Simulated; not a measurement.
# In8Pt2Yb2, r2SCAN: a self-consistent calculation at fixed positions

Program: an electronic-structure code (development build), plane waves with its own PAW datasets. The cell is strained, with displaced atoms. It was generated, and needn't be a real material.

## Input

Lengths are in Å, energies in eV and positions fractional. Keys for the starting density, mixing and convergence are left out.

```yaml
crystal:
  lattice:
    - [4.376151, 0.124571, -0.002314]
    - [1.956169, -8.388975, -0.14361]
    - [0.003913, -0.129387, -7.888419]
  atoms:
    - { symbol: In, position: [0.526895, 0.000991, 0.983471] }
    - { symbol: In, position: [0.49486, 0.001292, 0.483309] }
    - { symbol: Pt, position: [0.802134, 0.44147, 0.745496] }
    - { symbol: Pt, position: [0.238358, 0.548425, 0.239818] }
    - { symbol: In, position: [0.32417, 0.354252, 0.951238] }
    - { symbol: In, position: [0.708048, 0.624999, 0.451039] }
    - { symbol: In, position: [0.689183, 0.630937, 0.054606] }
    - { symbol: In, position: [0.305351, 0.367607, 0.541008] }
    - { symbol: Yb, position: [0.155071, 0.738303, 0.746348] }
    - { symbol: Yb, position: [0.889468, 0.25627, 0.230587] }
    - { symbol: In, position: [0.933636, 0.125753, 0.741451] }
    - { symbol: In, position: [0.061594, 0.856923, 0.242037] }
kpoints:
  mp_grid: { grid: [4, 2, 3], shift: [0.5, 0.0, 0.0] }
magnetization:
  spin_polarized: false
scf:
  occupations: { method: fermi_dirac }
  lower_state_search: standard
hamiltonian:
  pseudopotentials: { kind: paw }
  xc: r2scan
basis:
  ecutwfc: 500
```

## Result

- Free energy: -97586.6484 eV per cell, -8132.2207 eV per atom (its zero depends on the PAW datasets)
- Energy extrapolated to zero smearing: -97586.5298 eV per cell
- Valence electrons: 188
- k-points at the start of the run: 12
- Spin: not polarised

Electrons near each atom are the smooth valence density's integral over a sphere (radii in Å: In 1.40, Pt 1.40, Yb 1.40). The spheres may overlap, only waves up to 11 Å⁻¹ are summed, and the values aren't ionic charges.

| Atom | Electrons |
|---|---|
| In 1 | 11.43 |
| In 2 | 11.39 |
| Pt 3 | 17.07 |
| Pt 4 | 17.13 |
| In 5 | 11.53 |
| In 6 | 11.52 |
| In 7 | 11.54 |
| In 8 | 11.52 |
| Yb 9 | 21.94 |
| Yb 10 | 21.96 |
| In 11 | 11.49 |
| In 12 | 11.49 |

Long-wave Fourier components of the smooth valence density, as its integral over the cell times exp(-iG·r), in electrons:

| h k l | d, Å | Re | Im |
|---|---|---|---|
| 0 1 0 | 8.438 | -26.5 | -1.47 |
| 0 0 1 | 7.885 | 2.48 | -0.80 |
| 0 1 1 | 5.859 | -5.23 | -0.60 |
| 0 1 -1 | 5.668 | 6.18 | -3.41 |
| 1 0 0 | 4.290 | 16.0 | -2.18 |
| 0 2 0 | 4.219 | -3.58 | -0.77 |
| 1 1 0 | 4.175 | 11.2 | -0.91 |
| 0 0 2 | 3.943 | -33.7 | -5.73 |
| 1 0 -1 | 3.778 | -4.62 | 2.83 |
| 0 2 1 | 3.772 | -8.48 | 0.47 |
| 1 0 1 | 3.759 | 4.07 | 1.43 |
| 1 1 1 | 3.706 | -0.08 | 2.87 |
| 1 1 -1 | 3.674 | 4.58 | -0.69 |
| 0 2 -1 | 3.669 | 1.32 | -0.02 |

This state isn't known to be the ground state.
